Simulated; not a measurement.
# FePt3La, a composed functional: a self-consistent calculation at fixed positions

Program: an electronic-structure code (development build), plane waves with its own PAW datasets. The cell is a known structure type with other elements put in, at an estimated volume. It was generated, and needn't be a real material.

## Input

Lengths are in Å, energies in eV and positions fractional. Keys for the starting density, mixing and convergence are left out.

```yaml
crystal:
  lattice:
    - [4.277798, 0.0, 0.0]
    - [0.0, 4.277798, 0.0]
    - [0.0, 0.0, 4.277798]
  atoms:
    - { symbol: Fe, position: [0.5, 0.5, 0.5], spin: 4.0 }
    - { symbol: Pt, position: [0.5, 0.5, 0.0], spin: 0.0 }
    - { symbol: Pt, position: [0.0, 0.5, 0.5], spin: 0.0 }
    - { symbol: Pt, position: [0.5, 0.0, 0.5], spin: 0.0 }
    - { symbol: La, position: [0.0, 0.0, 0.0], spin: 0.0 }
kpoints:
  mp_grid: { grid: [3, 3, 3], shift: [0, 0, 0] }
magnetization:
  spin_polarized: true
scf:
  occupations: { method: fermi_dirac }
hamiltonian:
  pseudopotentials: { kind: paw }
  xc:
    exchange: hjs_pbesol
    correlation: pbesol
    exx: { coeff: 0.276, omega: 0.153 }
basis:
  ecutwfc: 420
```

## Result

The hybrid ran on the mesh above. Its free energy and density were then corrected to a 4×4×4 mesh, by adding the change that a PBEsol run showed between the two meshes.

- Free energy: -47925.1974 eV per cell, -9585.0395 eV per atom (its zero depends on the PAW datasets)
- Valence electrons: 81
- Spin: collinear
- Total spin moment of the cell: about 3.5 μB

Electrons near each atom are the smooth valence density's integral over a sphere (radii in Å: Fe 1.40, Pt 1.40, La 1.40). The spheres may overlap, only waves up to 11 Å⁻¹ are summed, and the values aren't ionic charges. The spin moments are the program's own, from other spheres that don't overlap.

| Atom | Electrons | Spin moment, μB |
|---|---|---|
| Fe 1 | 18.47 | 2.88 |
| Pt 2 | 17.60 | 0.24 |
| Pt 3 | 17.61 | 0.23 |
| Pt 4 | 17.61 | 0.23 |
| La 5 | 8.34 | -0.01 |

Long-wave Fourier components of the smooth valence density, as its integral over the cell times exp(-iG·r), in electrons:

| h k l | d, Å | Re | Im |
|---|---|---|---|
| 0 0 1 | 4.278 | -20.8 | 0.00 |
| 0 1 0 | 4.278 | -20.8 | 0.00 |
| 1 0 0 | 4.278 | -20.8 | 0.00 |
| 0 1 1 | 3.025 | 4.49 | 0.00 |
| 0 1 -1 | 3.025 | 4.49 | 0.00 |
| 1 0 1 | 3.025 | 4.49 | 0.00 |
| 1 0 -1 | 3.025 | 4.49 | 0.00 |
| 1 1 0 | 3.025 | 4.47 | 0.00 |
| 1 -1 0 | 3.025 | 4.47 | 0.00 |
| 1 1 1 | 2.470 | 18.9 | 0.00 |
| 1 1 -1 | 2.470 | 18.9 | 0.00 |
| 1 -1 1 | 2.470 | 18.9 | 0.00 |
| 1 -1 -1 | 2.470 | 18.9 | 0.00 |
| 0 0 2 | 2.139 | 32.2 | 0.00 |

This state isn't known to be the ground state.
